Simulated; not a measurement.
# Tb3Ni9, LDA: a self-consistent calculation at fixed positions

Program: an electronic-structure code (development build), plane waves with its own PAW datasets. The cell is a known structure type with other elements put in, at an estimated volume. It was generated, and needn't be a real material.

## Input

Lengths are in Å, energies in eV and positions fractional. Keys for the starting density, mixing and convergence are left out.

```yaml
crystal:
  lattice:
    - [2.538475, 4.396767, 0.0]
    - [-2.538475, 4.396767, 0.0]
    - [0.0, -2.931174, 8.113894]
  atoms:
    - { symbol: Tb, position: [0.143, 0.143, 0.429] }
    - { symbol: Tb, position: [0.857, 0.857, 0.571] }
    - { symbol: Ni, position: [0.583, 0.083, 0.249] }
    - { symbol: Ni, position: [0.583, 0.583, 0.249] }
    - { symbol: Ni, position: [0.083, 0.583, 0.249] }
    - { symbol: Ni, position: [0.417, 0.917, 0.751] }
    - { symbol: Ni, position: [0.917, 0.417, 0.751] }
    - { symbol: Ni, position: [0.417, 0.417, 0.751] }
    - { symbol: Ni, position: [0.333, 0.333, 0.999] }
    - { symbol: Ni, position: [0.667, 0.667, 0.001] }
    - { symbol: Tb, position: [0.0, 0.0, 0.0] }
    - { symbol: Ni, position: [0.5, 0.5, 0.5] }
kpoints:
  mp_grid: { grid: [4, 4, 3], shift: [0.0, 0.0, 0.5] }
magnetization:
  spin_polarized: false
scf:
  occupations: { method: gaussian, width: 0.2056 }
  lower_state_search: "off"
hamiltonian:
  pseudopotentials: { kind: paw }
  xc: lda
basis:
  ecutwfc: 420
```

## Result

- Free energy: -81150.5238 eV per cell, -6762.5436 eV per atom (its zero depends on the PAW datasets)
- Energy extrapolated to zero smearing: -81149.4034 eV per cell
- Valence electrons: 219
- k-points at the start of the run: 17
- Spin: not polarised

Electrons near each atom are the smooth valence density's integral over a sphere (radii in Å: Tb 1.40, Ni 1.38). The spheres may overlap, only waves up to 11 Å⁻¹ are summed, and the values aren't ionic charges.

| Atom | Electrons |
|---|---|
| Tb 1 | 16.96 |
| Tb 2 | 16.96 |
| Ni 3 | 17.75 |
| Ni 4 | 17.75 |
| Ni 5 | 17.75 |
| Ni 6 | 17.75 |
| Ni 7 | 17.75 |
| Ni 8 | 17.75 |
| Ni 9 | 17.67 |
| Ni 10 | 17.67 |
| Tb 11 | 16.91 |
| Ni 12 | 17.80 |

Long-wave Fourier components of the smooth valence density, as its integral over the cell times exp(-iG·r), in electrons:

| h k l | d, Å | Re | Im |
|---|---|---|---|
| 0 0 1 | 8.114 | 3.82 | 0.00 |
| 1 0 0 | 4.327 | -25.5 | 0.00 |
| 0 1 0 | 4.327 | -25.5 | 0.00 |
| 1 1 -1 | 4.327 | -25.5 | 0.00 |
| 1 0 -1 | 4.135 | -7.82 | 0.00 |
| 0 1 -1 | 4.135 | -7.82 | 0.00 |
| 1 1 0 | 4.135 | -7.82 | 0.00 |
| 0 0 2 | 4.057 | -14.1 | 0.00 |
| 1 0 1 | 3.564 | 4.22 | 0.00 |
| 0 1 1 | 3.564 | 4.22 | 0.00 |
| 1 1 -2 | 3.564 | 4.22 | 0.00 |
| 0 1 -2 | 3.263 | 2.78 | 0.00 |
| 1 0 -2 | 3.263 | 2.78 | 0.00 |
| 1 1 1 | 3.263 | 2.78 | 0.00 |

This state isn't known to be the ground state.
